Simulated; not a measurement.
# Au2O12Ca, a composed functional: a self-consistent calculation at fixed positions

Program: an electronic-structure code (development build), plane waves with its own PAW datasets. The cell is a known structure type with other elements put in, at an estimated volume. It was generated, and needn't be a real material.

## Input

Lengths are in Å, energies in eV and positions fractional. Keys for the starting density, mixing and convergence are left out.

```yaml
crystal:
  lattice:
    - [4.656833, 0.0, 0.0]
    - [0.0, 4.656833, 0.0]
    - [0.0, 0.0, 7.819843]
  atoms:
    - { symbol: Au, position: [0.0, 0.5, 0.278] }
    - { symbol: Au, position: [0.5, 0.0, 0.722] }
    - { symbol: O, position: [0.262, 0.762, 0.278] }
    - { symbol: O, position: [0.762, 0.738, 0.722] }
    - { symbol: O, position: [0.738, 0.238, 0.278] }
    - { symbol: O, position: [0.238, 0.262, 0.722] }
    - { symbol: O, position: [0.0, 0.5, 0.057] }
    - { symbol: O, position: [0.5, 0.0, 0.943] }
    - { symbol: O, position: [0.0, 0.5, 0.499] }
    - { symbol: O, position: [0.5, 0.0, 0.501] }
    - { symbol: Ca, position: [0.0, 0.0, 0.0] }
    - { symbol: O, position: [0.262, 0.238, 0.278] }
    - { symbol: O, position: [0.238, 0.738, 0.722] }
    - { symbol: O, position: [0.738, 0.762, 0.278] }
    - { symbol: O, position: [0.762, 0.262, 0.722] }
kpoints:
  mp_grid: { grid: [4, 4, 3], shift: [0.0, 0.0, 0.5] }
magnetization:
  spin_polarized: false
scf:
  occupations: { method: methfessel_paxton, width: 0.1353 }
  lower_state_search: "off"
hamiltonian:
  pseudopotentials: { kind: paw }
  xc: { exchange: r2scan, correlation: pbe }
basis:
  ecutwfc: 500
```

## Result

- Free energy: -34914.1858 eV per cell, -2327.6124 eV per atom (its zero depends on the PAW datasets)
- Energy extrapolated to zero smearing: -34914.1777 eV per cell
- Valence electrons: 120
- k-points at the start of the run: 12
- Spin: not polarised

Electrons near each atom are the smooth valence density's integral over a sphere (radii in Å: Au 1.40, O 0.95, Ca 1.40). The spheres may overlap, only waves up to 11 Å⁻¹ are summed, and the values aren't ionic charges.

| Atom | Electrons |
|---|---|
| Au 1 | 21.55 |
| Au 2 | 21.55 |
| O 3 | 5.68 |
| O 4 | 5.68 |
| O 5 | 5.68 |
| O 6 | 5.68 |
| O 7 | 5.86 |
| O 8 | 5.86 |
| O 9 | 5.62 |
| O 10 | 5.62 |
| Ca 11 | 8.47 |
| O 12 | 5.68 |
| O 13 | 5.68 |
| O 14 | 5.68 |
| O 15 | 5.68 |

Long-wave Fourier components of the smooth valence density, as its integral over the cell times exp(-iG·r), in electrons:

| h k l | d, Å | Re | Im |
|---|---|---|---|
| 0 0 1 | 7.820 | -5.85 | 0.00 |
| 0 1 0 | 4.657 | 7.36 | 0.00 |
| 1 0 0 | 4.657 | 7.36 | 0.00 |
| 0 1 1 | 4.001 | 6.80 | 27.6 |
| 0 1 -1 | 4.001 | 6.80 | -27.6 |
| 1 0 1 | 4.001 | 6.80 | -27.6 |
| 1 0 -1 | 4.001 | 6.80 | 27.6 |
| 0 0 2 | 3.910 | -38.4 | 0.00 |
| 1 1 0 | 3.293 | -37.1 | 0.00 |
| 1 -1 0 | 3.293 | -37.1 | 0.00 |
| 1 1 1 | 3.035 | 9.95 | 0.00 |
| 1 1 -1 | 3.035 | 9.95 | 0.00 |
| 1 -1 1 | 3.035 | 9.95 | 0.00 |
| 1 -1 -1 | 3.035 | 9.95 | 0.00 |

This state isn't known to be the ground state.
